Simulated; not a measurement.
# ThTi2O6, r2SCAN: a self-consistent calculation at fixed positions

Program: an electronic-structure code (development build), plane waves with its own PAW datasets. The cell is strained, with displaced atoms. It was generated, and needn't be a real material.

## Input

Lengths are in Å, energies in eV and positions fractional. Keys for the starting density, mixing and convergence are left out.

```yaml
crystal:
  lattice:
    - [0.001785, 3.789505, -0.000105]
    - [4.861163, -1.892461, -0.003111]
    - [-1.498727, 1.894213, -6.097366]
  atoms:
    - { symbol: Th, position: [0.029417, 0.019774, 0.008903] }
    - { symbol: Ti, position: [0.836082, 0.256004, 0.607683] }
    - { symbol: Ti, position: [0.18784, 0.730608, 0.376966] }
    - { symbol: O, position: [0.957274, 0.645546, 0.706354] }
    - { symbol: O, position: [0.039047, 0.369149, 0.336718] }
    - { symbol: O, position: [0.640241, 0.199197, 0.88565] }
    - { symbol: O, position: [0.357345, 0.775105, 0.096257] }
    - { symbol: O, position: [0.296344, 0.137965, 0.575246] }
    - { symbol: O, position: [0.711254, 0.886238, 0.415934] }
kpoints:
  mp_grid: { grid: [5, 4, 3], shift: [0.0, 0.5, 0.5] }
magnetization:
  spin_polarized: false
scf:
  occupations: { method: fermi_dirac }
  lower_state_search: "off"
hamiltonian:
  pseudopotentials: { kind: paw }
  xc: r2scan
basis:
  ecutwfc: 500
```

## Result

- Free energy: -21680.4413 eV per cell, -2408.9379 eV per atom (its zero depends on the PAW datasets)
- Energy extrapolated to zero smearing: -21680.4413 eV per cell
- Valence electrons: 72
- k-points at the start of the run: 30
- Spin: not polarised

Electrons near each atom are the smooth valence density's integral over a sphere (radii in Å: Th 1.40, Ti 1.40, O 0.95). The spheres may overlap, only waves up to 11 Å⁻¹ are summed, and the values aren't ionic charges.

| Atom | Electrons |
|---|---|
| Th 1 | 8.65 |
| Ti 2 | 12.44 |
| Ti 3 | 12.33 |
| O 4 | 5.79 |
| O 5 | 5.94 |
| O 6 | 5.86 |
| O 7 | 5.80 |
| O 8 | 5.79 |
| O 9 | 5.82 |

Long-wave Fourier components of the smooth valence density, as its integral over the cell times exp(-iG·r), in electrons:

| h k l | d, Å | Re | Im |
|---|---|---|---|
| 0 0 1 | 6.098 | -12.1 | -0.27 |
| 0 1 0 | 4.722 | 8.81 | -0.94 |
| 0 1 -1 | 4.257 | -8.52 | 1.54 |
| 1 0 0 | 3.463 | 12.6 | -1.34 |
| 1 -1 1 | 3.461 | 17.0 | -1.75 |
| 0 1 1 | 3.366 | 16.4 | 2.05 |
| 1 0 1 | 3.303 | -18.3 | -0.55 |
| 1 -1 0 | 3.301 | -17.5 | 2.01 |
| 0 0 2 | 3.049 | 6.80 | 1.95 |
| 0 1 -2 | 2.895 | 16.9 | -1.94 |
| 1 0 -1 | 2.785 | 3.27 | -0.86 |
| 1 -1 2 | 2.784 | 1.47 | -0.42 |
| 1 0 2 | 2.551 | -4.40 | -0.68 |
| 1 -1 -1 | 2.550 | -5.66 | -2.17 |

This state isn't known to be the ground state.
